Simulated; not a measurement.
# IGeLi2, r2SCAN: a self-consistent calculation at fixed positions

Program: an electronic-structure code (development build), plane waves with its own PAW datasets. The cell is a known structure type with other elements put in, then strained and with its atoms displaced. It was generated, and needn't be a real material.

## Input

Lengths are in Å, energies in eV and positions fractional. Keys for the starting density, mixing and convergence are left out.

```yaml
crystal:
  lattice:
    - [0.014641, 3.47593, 3.533346]
    - [3.544257, -0.01537, 3.563357]
    - [3.500981, 3.462666, 0.027905]
  atoms:
    - { symbol: I, position: [0.758263, 0.766785, 0.722994] }
    - { symbol: Ge, position: [0.477056, 0.488164, 0.538369] }
    - { symbol: Li, position: [0.999925, 0.986677, 0.00911] }
    - { symbol: Li, position: [0.273887, 0.204417, 0.259517] }
kpoints:
  mp_grid: { grid: [5, 5, 5], shift: [0.0, 0.0, 0.0] }
magnetization:
  spin_polarized: false
scf:
  occupations: { method: fermi_dirac }
  lower_state_search: "off"
hamiltonian:
  pseudopotentials: { kind: paw }
  xc: r2scan
basis:
  ecutwfc: 500
```

## Result

- Free energy: -12240.5512 eV per cell, -3060.1378 eV per atom (its zero depends on the PAW datasets)
- Energy extrapolated to zero smearing: -12240.5113 eV per cell
- Valence electrons: 37
- k-points at the start of the run: 63
- Spin: not polarised

Electrons near each atom are the smooth valence density's integral over a sphere (radii in Å: I 1.40, Ge 1.40, Li 1.40). The spheres may overlap, only waves up to 11 Å⁻¹ are summed, and the values aren't ionic charges.

| Atom | Electrons |
|---|---|
| I 1 | 15.06 |
| Ge 2 | 12.73 |
| Li 3 | 2.45 |
| Li 4 | 2.47 |

Long-wave Fourier components of the smooth valence density, as its integral over the cell times exp(-iG·r), in electrons:

| h k l | d, Å | Re | Im |
|---|---|---|---|
| 0 1 0 | 4.085 | -7.24 | 9.73 |
| 1 1 1 | 4.061 | -9.15 | -10.0 |
| 1 0 0 | 4.040 | -8.71 | 8.68 |
| 0 0 1 | 4.019 | -11.0 | 12.7 |
| 1 1 0 | 3.534 | -1.00 | 4.02 |
| 0 1 1 | 3.515 | -0.96 | -2.90 |
| 1 0 1 | 3.477 | -0.79 | -2.06 |
| 1 2 1 | 2.513 | 20.2 | 0.41 |
| 1 -1 0 | 2.482 | 20.1 | 0.22 |
| 0 1 -1 | 2.479 | 19.2 | 1.11 |
| 2 1 1 | 2.478 | 20.2 | 0.62 |
| 1 0 -1 | 2.472 | 19.2 | 1.26 |
| 1 1 2 | 2.462 | 19.5 | -0.69 |
| 1 2 0 | 2.138 | -8.25 | -7.32 |

This state isn't known to be the ground state.
